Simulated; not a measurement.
# Tm2As2, PBE: a self-consistent calculation at fixed positions

Program: an electronic-structure code (development build), plane waves with its own PAW datasets. The cell is a known structure type with other elements put in, at an estimated volume. It was generated, and needn't be a real material.

## Input

Lengths are in Å, energies in eV and positions fractional. Keys for the starting density, mixing and convergence are left out.

```yaml
crystal:
  lattice:
    - [5.78818116, 2.89409058, 2.89409058]
    - [2.89409058, 5.78818116, 2.89409058]
    - [2.89409058, 2.89409058, 5.78818116]
  symmetry: { detect: false, time_reversal: true }
  atoms:
    - { symbol: Tm, position: [0.0, 0.0, 0.0], spin: 2.0 }
    - { symbol: Tm, position: [0.5, 0.5, 0.5], spin: -2.0 }
    - { symbol: As, position: [0.25, 0.25, 0.25] }
    - { symbol: As, position: [0.75, 0.75, 0.75] }
kpoints:
  mp_grid: { grid: [5, 5, 5], shift: [0.0, 0.0, 0.0] }
magnetization:
  spin_polarized: true
scf:
  occupations: { method: gaussian, width: 0.0142 }
  lower_state_search: "off"
hamiltonian:
  pseudopotentials: { kind: paw }
  xc: pbe
basis:
  ecutwfc: 420
```

## Result

- Free energy: -35540.3273 eV per cell, -8885.0818 eV per atom (its zero depends on the PAW datasets)
- Energy extrapolated to zero smearing: -35540.3267 eV per cell
- Valence electrons: 76
- k-points at the start of the run: 63
- Spin: collinear
- Total spin moment of the cell: about 0.0 μB

Electrons near each atom are the smooth valence density's integral over a sphere (radii in Å: Tm 1.40, As 1.40). The spheres may overlap, only waves up to 11 Å⁻¹ are summed, and the values aren't ionic charges. The spin moments are the program's own, from other spheres that don't overlap.

| Atom | Electrons | Spin moment, μB |
|---|---|---|
| Tm 1 | 20.76 | 1.50 |
| Tm 2 | 20.76 | -1.51 |
| As 3 | 14.12 | 0.00 |
| As 4 | 14.12 | 0.00 |

Long-wave Fourier components of the smooth valence density, as its integral over the cell times exp(-iG·r), in electrons:

| h k l | d, Å | Re | Im |
|---|---|---|---|
| 2 2 2 | 3.342 | 11.6 | 0.00 |
| 1 0 1 | 3.342 | 11.6 | 0.00 |
| 1 1 0 | 3.342 | 11.6 | 0.00 |
| 0 1 1 | 3.342 | 11.6 | 0.00 |
| 2 1 1 | 2.894 | 50.4 | 0.00 |
| 1 1 2 | 2.894 | 50.4 | 0.00 |
| 1 2 1 | 2.894 | 50.4 | 0.00 |
| 2 3 3 | 2.046 | 38.2 | 0.00 |
| 3 2 3 | 2.046 | 38.2 | 0.00 |
| 3 3 2 | 2.046 | 38.2 | 0.00 |
| 0 1 -1 | 2.046 | 38.2 | 0.00 |
| 1 0 -1 | 2.046 | 38.2 | 0.00 |
| 1 -1 0 | 2.046 | 38.2 | 0.00 |
| 2 0 0 | 1.745 | 7.81 | 0.00 |

This state isn't known to be the ground state. An open f shell has many self-consistent states, and a run often ends in a higher one.
